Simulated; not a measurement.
# Pt4Zn4BePd, PBE: a self-consistent calculation at fixed positions

Program: an electronic-structure code (development build), plane waves with its own PAW datasets. The cell is a stack of two films. It was generated, and needn't be a real material.

## Input

Lengths are in Å, energies in eV and positions fractional. Keys for the starting density, mixing and convergence are left out.

```yaml
crystal:
  lattice:
    - [2.862501, 0.003168, -0.057086]
    - [0.003168, 2.930037, 0.091531]
    - [-0.362503, 0.581236, 17.997424]
  atoms:
    - { symbol: Pt, position: [0.167433, 0.460248, 0.159642] }
    - { symbol: Pt, position: [0.184941, 0.472775, 0.354228] }
    - { symbol: Pt, position: [0.254675, 0.421219, 0.549621] }
    - { symbol: Pt, position: [0.194933, 0.512534, 0.73832] }
    - { symbol: Zn, position: [0.63164, 0.036871, 0.053304] }
    - { symbol: Zn, position: [0.708924, 0.014299, 0.243887] }
    - { symbol: Zn, position: [0.772521, 0.972627, 0.441834] }
    - { symbol: Zn, position: [0.671726, 0.993193, 0.653337] }
    - { symbol: Be, position: [0.574714, 0.163567, 0.857041] }
    - { symbol: Pd, position: [0.004391, 0.661384, 0.922024] }
kpoints:
  mp_grid: { grid: [6, 6, 1], shift: [0.0, 0.0, 0.0] }
magnetization:
  spin_polarized: false
scf:
  occupations: { method: fermi_dirac, width: 0.0373 }
  lower_state_search: "off"
hamiltonian:
  pseudopotentials: { kind: paw }
  xc: pbe
basis:
  ecutwfc: 420
```

## Result

- Free energy: -70437.3335 eV per cell, -7043.7334 eV per atom (its zero depends on the PAW datasets)
- Energy extrapolated to zero smearing: -70437.3284 eV per cell
- Valence electrons: 140
- k-points at the start of the run: 20
- Spin: not polarised

Electrons near each atom are the smooth valence density's integral over a sphere (radii in Å: Pt 1.40, Zn 1.40, Be 1.31, Pd 1.40). The spheres may overlap, only waves up to 11 Å⁻¹ are summed, and the values aren't ionic charges.

| Atom | Electrons |
|---|---|
| Pt 1 | 17.07 |
| Pt 2 | 17.04 |
| Pt 3 | 16.94 |
| Pt 4 | 17.01 |
| Zn 5 | 11.08 |
| Zn 6 | 11.62 |
| Zn 7 | 11.54 |
| Zn 8 | 11.69 |
| Be 9 | 2.00 |
| Pd 10 | 17.36 |

Long-wave Fourier components of the smooth valence density, as its integral over the cell times exp(-iG·r), in electrons:

| h k l | d, Å | Re | Im |
|---|---|---|---|
| 0 0 1 | 17.960 | -8.75 | -6.25 |
| 0 0 2 | 8.980 | -3.31 | -6.53 |
| 0 0 3 | 5.987 | 3.38 | 0.48 |
| 0 0 4 | 4.490 | -4.26 | 15.8 |
| 0 0 5 | 3.592 | -7.40 | 20.0 |
| 0 0 6 | 2.993 | -15.3 | -16.7 |
| 0 1 0 | 2.925 | -13.5 | -0.29 |
| 0 1 1 | 2.917 | -7.45 | 3.22 |
| 1 0 0 | 2.861 | 12.9 | -9.37 |
| 0 1 -1 | 2.859 | 9.05 | 15.2 |
| 1 0 -1 | 2.843 | 1.08 | 4.61 |
| 0 1 2 | 2.835 | -5.11 | -4.19 |
| 1 0 1 | 2.808 | 10.2 | 6.61 |
| 1 0 -2 | 2.758 | -0.06 | -8.19 |

This state isn't known to be the ground state.
